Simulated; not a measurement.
# Se2Rh2, a composed functional: a self-consistent calculation at fixed positions

Program: an electronic-structure code (development build), plane waves with its own PAW datasets. The cell is strained, with displaced atoms. It was generated, and needn't be a real material.

## Input

Lengths are in Å, energies in eV and positions fractional. Keys for the starting density, mixing and convergence are left out.

```yaml
crystal:
  lattice:
    - [1.803346, 3.217453, -0.014343]
    - [-1.823592, 3.229142, -0.00579]
    - [-0.012958, -0.017611, 5.666575]
  atoms:
    - { symbol: Se, position: [0.313331, 0.359294, 0.235176] }
    - { symbol: Se, position: [0.676783, 0.660247, 0.78233] }
    - { symbol: Rh, position: [0.985651, 0.990048, 0.006947] }
    - { symbol: Rh, position: [0.983507, 0.018481, 0.489308] }
kpoints:
  mp_grid: { grid: [6, 6, 3], shift: [0.5, 0.5, 0.0] }
magnetization:
  spin_polarized: false
scf:
  occupations: { method: fermi_dirac }
  lower_state_search: "off"
hamiltonian:
  pseudopotentials: { kind: paw }
  xc: { exchange: r2scan, correlation: pbe }
basis:
  ecutwfc: 500
```

## Result

- Free energy: -23785.8809 eV per cell, -5946.4702 eV per atom (its zero depends on the PAW datasets)
- Energy extrapolated to zero smearing: -23785.8420 eV per cell
- Valence electrons: 66
- k-points at the start of the run: 54
- Spin: not polarised

Electrons near each atom are the smooth valence density's integral over a sphere (radii in Å: Se 1.40, Rh 1.40). The spheres may overlap, only waves up to 11 Å⁻¹ are summed, and the values aren't ionic charges.

| Atom | Electrons |
|---|---|
| Se 1 | 15.39 |
| Se 2 | 15.31 |
| Rh 3 | 16.62 |
| Rh 4 | 16.26 |

Long-wave Fourier components of the smooth valence density, as its integral over the cell times exp(-iG·r), in electrons:

| h k l | d, Å | Re | Im |
|---|---|---|---|
| 0 0 1 | 5.666 | 4.15 | -1.86 |
| 1 1 0 | 3.223 | 11.4 | 1.93 |
| 0 1 0 | 3.170 | 9.21 | 0.22 |
| 1 0 0 | 3.152 | 12.9 | 1.88 |
| 0 0 2 | 2.833 | 0.54 | 2.70 |
| 1 1 -1 | 2.809 | -19.5 | 2.34 |
| 1 1 1 | 2.794 | 16.2 | -0.85 |
| 0 1 1 | 2.767 | -18.1 | 2.79 |
| 0 1 -1 | 2.765 | 14.8 | 2.82 |
| 1 0 -1 | 2.763 | 17.0 | 2.46 |
| 1 0 1 | 2.746 | -19.5 | -0.78 |
| 1 1 -2 | 2.135 | 18.0 | 0.96 |
| 1 1 2 | 2.121 | 26.4 | -0.26 |
| 1 0 -2 | 2.115 | 25.2 | 2.59 |

This state isn't known to be the ground state.
